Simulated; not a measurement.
# Sb2Li6, r2SCAN: a self-consistent calculation at fixed positions

Program: an electronic-structure code (development build), plane waves with its own PAW datasets. The cell is a slab in vacuum. It was generated, and needn't be a real material.

## Input

Lengths are in Å, energies in eV and positions fractional. Keys for the starting density, mixing and convergence are left out.

```yaml
crystal:
  lattice:
    - [8.275954, 0.0, 0.0]
    - [0.007838, 8.112364, 0.0]
    - [0.0, 0.0, 17.34832221]
  atoms:
    - { symbol: Sb, position: [0.235486, 0.592943, 0.49771105] }
    - { symbol: Sb, position: [0.766802, 0.90703, 0.50279528] }
    - { symbol: Li, position: [0.252181, 0.229264, 0.50267849] }
    - { symbol: Li, position: [0.744008, 0.260922, 0.5014875] }
    - { symbol: Li, position: [0.599136, 0.585577, 0.495313] }
    - { symbol: Li, position: [0.079657, 0.895521, 0.50075179] }
    - { symbol: Li, position: [0.914017, 0.579933, 0.51003908] }
    - { symbol: Li, position: [0.411961, 0.933536, 0.48996093] }
kpoints:
  mp_grid: { grid: [2, 3, 1], shift: [0.0, 0.0, 0.0] }
magnetization:
  spin_polarized: false
scf:
  occupations: { method: fermi_dirac }
  lower_state_search: "off"
hamiltonian:
  pseudopotentials: { kind: paw }
  xc: r2scan
efield:
  axis: 3
  dipole_correction: true
  amplitude: 0.22
basis:
  ecutwfc: 500
```

## Result

- Free energy: -14227.2680 eV per cell, -1778.4085 eV per atom (its zero depends on the PAW datasets)
- Energy extrapolated to zero smearing: -14227.1370 eV per cell
- Valence electrons: 48
- k-points at the start of the run: 4
- Spin: not polarised

Electrons near each atom are the smooth valence density's integral over a sphere (radii in Å: Sb 1.40, Li 1.40). The spheres may overlap, only waves up to 11 Å⁻¹ are summed, and the values aren't ionic charges.

| Atom | Electrons |
|---|---|
| Sb 1 | 13.05 |
| Sb 2 | 13.06 |
| Li 3 | 2.29 |
| Li 4 | 2.31 |
| Li 5 | 2.42 |
| Li 6 | 2.61 |
| Li 7 | 2.54 |
| Li 8 | 2.40 |

Long-wave Fourier components of the smooth valence density, as its integral over the cell times exp(-iG·r), in electrons:

| h k l | d, Å | Re | Im |
|---|---|---|---|
| 0 0 1 | 17.348 | -46.9 | -0.04 |
| 0 0 2 | 8.674 | 44.0 | 0.04 |
| 1 0 0 | 8.276 | 2.87 | 0.24 |
| 0 1 0 | 8.112 | 0.08 | 15.8 |
| 1 0 1 | 7.470 | -3.34 | 0.09 |
| 1 0 -1 | 7.470 | -2.27 | -0.56 |
| 0 1 1 | 7.349 | -0.03 | -15.3 |
| 0 1 -1 | 7.349 | -0.14 | -15.6 |
| 1 0 2 | 5.988 | 3.66 | -0.40 |
| 1 0 -2 | 5.988 | 1.64 | 0.84 |
| 0 1 2 | 5.925 | -0.03 | 14.2 |
| 0 1 -2 | 5.925 | 0.18 | 14.8 |
| 1 1 0 | 5.796 | -0.23 | 18.9 |
| 1 -1 0 | 5.790 | -0.09 | 14.9 |

This state isn't known to be the ground state.
